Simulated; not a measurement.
# F6In, RPBE: a self-consistent calculation at fixed positions

Program: an electronic-structure code (development build), plane waves with its own PAW datasets. The system is an isolated atom, molecule or cluster in a periodic box.

## Input

Lengths are in Å, energies in eV and positions fractional. Keys for the starting density, mixing and convergence are left out.

```yaml
crystal:
  lattice:
    - [11.95665, 0.0, 0.0]
    - [0.0, 11.95665, 0.0]
    - [0.0, 0.0, 11.95665]
  atoms:
    - { symbol: F, position: [0.5, 0.5, 0.340785998] }
    - { symbol: F, position: [0.5, 0.340785998, 0.5] }
    - { symbol: F, position: [0.659214002, 0.5, 0.5] }
    - { symbol: F, position: [0.340785998, 0.5, 0.5] }
    - { symbol: F, position: [0.5, 0.659214002, 0.5] }
    - { symbol: F, position: [0.5, 0.5, 0.659214002] }
    - { symbol: In, position: [0.5, 0.5, 0.5] }
kpoints:
  mp_grid: { grid: [1, 1, 1], shift: [0.0, 0.0, 0.0] }
magnetization:
  spin_polarized: false
scf:
  occupations: { method: fermi_dirac }
  lower_state_search: "off"
hamiltonian:
  pseudopotentials: { kind: paw }
  xc: rpbe
basis:
  ecutwfc: 420
```

## Result

- Free energy: -10457.7276 eV per cell, -1493.9611 eV per atom (its zero depends on the PAW datasets)
- Energy extrapolated to zero smearing: -10457.4519 eV per cell
- Valence electrons: 55
- k-points at the start of the run: 1
- Spin: not polarised

Electrons near each atom are the smooth valence density's integral over a sphere (radii in Å: F 0.96, In 1.40). The spheres may overlap, only waves up to 11 Å⁻¹ are summed, and the values aren't ionic charges.

| Atom | Electrons |
|---|---|
| F 1 | 6.57 |
| F 2 | 6.57 |
| F 3 | 6.57 |
| F 4 | 6.57 |
| F 5 | 6.57 |
| F 6 | 6.57 |
| In 7 | 12.78 |

Long-wave Fourier components of the smooth valence density, as its integral over the cell times exp(-iG·r), in electrons:

| h k l | d, Å | Re | Im |
|---|---|---|---|
| 0 0 1 | 11.957 | -47.3 | 0.00 |
| 0 1 0 | 11.957 | -47.3 | 0.00 |
| 1 0 0 | 11.957 | -47.3 | 0.00 |
| 0 1 1 | 8.455 | 39.9 | 0.00 |
| 0 1 -1 | 8.455 | 39.9 | 0.00 |
| 1 0 1 | 8.455 | 39.9 | 0.00 |
| 1 0 -1 | 8.455 | 39.9 | 0.00 |
| 1 1 0 | 8.455 | 39.9 | 0.00 |
| 1 -1 0 | 8.455 | 39.9 | 0.00 |
| 1 1 1 | 6.903 | -32.8 | 0.00 |
| 1 1 -1 | 6.903 | -32.8 | 0.00 |
| 1 -1 1 | 6.903 | -32.8 | 0.00 |
| 1 -1 -1 | 6.903 | -32.8 | 0.00 |
| 0 0 2 | 5.978 | 31.4 | 0.00 |

This state isn't known to be the ground state.
